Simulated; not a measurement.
# C4B4La2, PBE: a self-consistent calculation at fixed positions

Program: an electronic-structure code (development build), plane waves with its own PAW datasets. The cell is a known structure type with other elements put in, at an estimated volume. It was generated, and needn't be a real material.

## Input

Lengths are in Å, energies in eV and positions fractional. Keys for the starting density, mixing and convergence are left out.

```yaml
crystal:
  lattice:
    - [5.49309, 0.0, 0.0]
    - [0.0, 5.49309, 0.0]
    - [0.0, 0.0, 3.681345]
  atoms:
    - { symbol: C, position: [0.1626, 0.6626, 0.5] }
    - { symbol: C, position: [0.3374, 0.1626, 0.5] }
    - { symbol: C, position: [0.8374, 0.3374, 0.5] }
    - { symbol: C, position: [0.6626, 0.8374, 0.5] }
    - { symbol: B, position: [0.3622, 0.8622, 0.5] }
    - { symbol: B, position: [0.1378, 0.3622, 0.5] }
    - { symbol: B, position: [0.6378, 0.1378, 0.5] }
    - { symbol: B, position: [0.8622, 0.6378, 0.5] }
    - { symbol: La, position: [0.0, 0.0, 0.0] }
    - { symbol: La, position: [0.5, 0.5, 0.0] }
kpoints:
  mp_grid: { grid: [4, 4, 5], shift: [0.0, 0.0, 0.0] }
magnetization:
  spin_polarized: false
scf:
  occupations: { method: fermi_dirac }
  lower_state_search: "off"
hamiltonian:
  pseudopotentials: { kind: paw }
  xc: pbe
basis:
  ecutwfc: 420
```

## Result

- Free energy: -14131.5209 eV per cell, -1413.1521 eV per atom (its zero depends on the PAW datasets)
- Energy extrapolated to zero smearing: -14131.4931 eV per cell
- Valence electrons: 50
- k-points at the start of the run: 18
- Spin: not polarised

Electrons near each atom are the smooth valence density's integral over a sphere (radii in Å: C 1.06, B 1.15, La 1.40). The spheres may overlap, only waves up to 11 Å⁻¹ are summed, and the values aren't ionic charges.

| Atom | Electrons |
|---|---|
| C 1 | 4.21 |
| C 2 | 4.21 |
| C 3 | 4.21 |
| C 4 | 4.21 |
| B 5 | 3.61 |
| B 6 | 3.61 |
| B 7 | 3.61 |
| B 8 | 3.61 |
| La 9 | 8.38 |
| La 10 | 8.38 |

Long-wave Fourier components of the smooth valence density, as its integral over the cell times exp(-iG·r), in electrons:

| h k l | d, Å | Re | Im |
|---|---|---|---|
| 1 1 0 | 3.884 | 5.27 | 0.00 |
| 1 -1 0 | 3.884 | 5.27 | 0.00 |
| 0 0 1 | 3.681 | -7.58 | 0.00 |
| 0 2 0 | 2.747 | 1.84 | 0.00 |
| 2 0 0 | 2.747 | 1.84 | 0.00 |
| 1 1 1 | 2.672 | 10.6 | 0.00 |
| 1 1 -1 | 2.672 | 10.6 | 0.00 |
| 1 -1 1 | 2.672 | 10.6 | 0.00 |
| 1 -1 -1 | 2.672 | 10.6 | 0.00 |
| 1 2 0 | 2.457 | -2.89 | 0.00 |
| 1 -2 0 | 2.457 | 2.89 | 0.00 |
| 2 1 0 | 2.457 | 2.89 | 0.00 |
| 2 -1 0 | 2.457 | -2.89 | 0.00 |
| 0 2 1 | 2.201 | 7.39 | 0.00 |

This state isn't known to be the ground state.
